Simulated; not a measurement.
# Cu4As2Se6, r2SCAN: a self-consistent calculation at fixed positions

Program: an electronic-structure code (development build), plane waves with its own PAW datasets. The cell is a known structure type with other elements put in, at an estimated volume. It was generated, and needn't be a real material.

## Input

Lengths are in Å, energies in eV and positions fractional. Keys for the starting density, mixing and convergence are left out.

```yaml
crystal:
  lattice:
    - [6.897748, 0.0, 0.0]
    - [3.448874, -6.042852, 0.0]
    - [2.190126, 0.0, -6.541037]
  atoms:
    - { symbol: Cu, position: [0.91333, 0.17314, 0.50006] }
    - { symbol: Cu, position: [0.08647, 0.82686, 6.0e-05] }
    - { symbol: Cu, position: [0.26812, 0.49354, 0.49537] }
    - { symbol: Cu, position: [0.76166, 0.50646, 0.99537] }
    - { symbol: As, position: [0.61403, 0.82826, 0.47698] }
    - { symbol: As, position: [0.44229, 0.17174, 0.97698] }
    - { symbol: Se, position: [0.3054, 0.1622, 0.35999] }
    - { symbol: Se, position: [0.4676, 0.8378, 0.85999] }
    - { symbol: Se, position: [0.63438, 0.50884, 0.36828] }
    - { symbol: Se, position: [0.14322, 0.49116, 0.86828] }
    - { symbol: Se, position: [0.9764, 0.8315, 0.37532] }
    - { symbol: Se, position: [0.8079, 0.1685, 0.87532] }
kpoints:
  mp_grid: { grid: [3, 3, 3], shift: [0.0, 0.0, 0.0] }
magnetization:
  spin_polarized: false
scf:
  occupations: { method: gaussian, width: 0.0172 }
  lower_state_search: "off"
hamiltonian:
  pseudopotentials: { kind: paw }
  xc: r2scan
basis:
  ecutwfc: 500
```

## Result

- Free energy: -69123.6450 eV per cell, -5760.3038 eV per atom (its zero depends on the PAW datasets)
- Energy extrapolated to zero smearing: -69123.6436 eV per cell
- Valence electrons: 202
- k-points at the start of the run: 10
- Spin: not polarised

Electrons near each atom are the smooth valence density's integral over a sphere (radii in Å: Cu 1.40, As 1.40, Se 1.40). The spheres may overlap, only waves up to 11 Å⁻¹ are summed, and the values aren't ionic charges.

| Atom | Electrons |
|---|---|
| Cu 1 | 18.45 |
| Cu 2 | 18.45 |
| Cu 3 | 18.47 |
| Cu 4 | 18.47 |
| As 5 | 14.05 |
| As 6 | 14.05 |
| Se 7 | 15.05 |
| Se 8 | 15.05 |
| Se 9 | 15.13 |
| Se 10 | 15.13 |
| Se 11 | 15.12 |
| Se 12 | 15.12 |

Long-wave Fourier components of the smooth valence density, as its integral over the cell times exp(-iG·r), in electrons:

| h k l | d, Å | Re | Im |
|---|---|---|---|
| 0 1 0 | 6.043 | -5.97 | 0.00 |
| 1 0 0 | 5.752 | 6.97 | 2.71 |
| 1 1 0 | 5.752 | 6.97 | 2.71 |
| 1 0 1 | 5.080 | 2.08 | 3.47 |
| 1 1 1 | 5.080 | -2.08 | -3.47 |
| 0 1 1 | 4.439 | 3.06 | 6.76 |
| 0 1 -1 | 4.439 | -3.06 | 6.76 |
| 1 0 -1 | 3.823 | 0.37 | 3.91 |
| 1 1 -1 | 3.823 | -0.37 | -3.91 |
| 1 2 0 | 3.430 | 1.41 | 0.03 |
| 1 -1 0 | 3.430 | 1.41 | 0.03 |
| 0 0 2 | 3.271 | 74.3 | 75.9 |
| 2 1 0 | 3.270 | 91.8 | 54.9 |
| 1 2 1 | 3.270 | 71.1 | 78.1 |

This state isn't known to be the ground state.
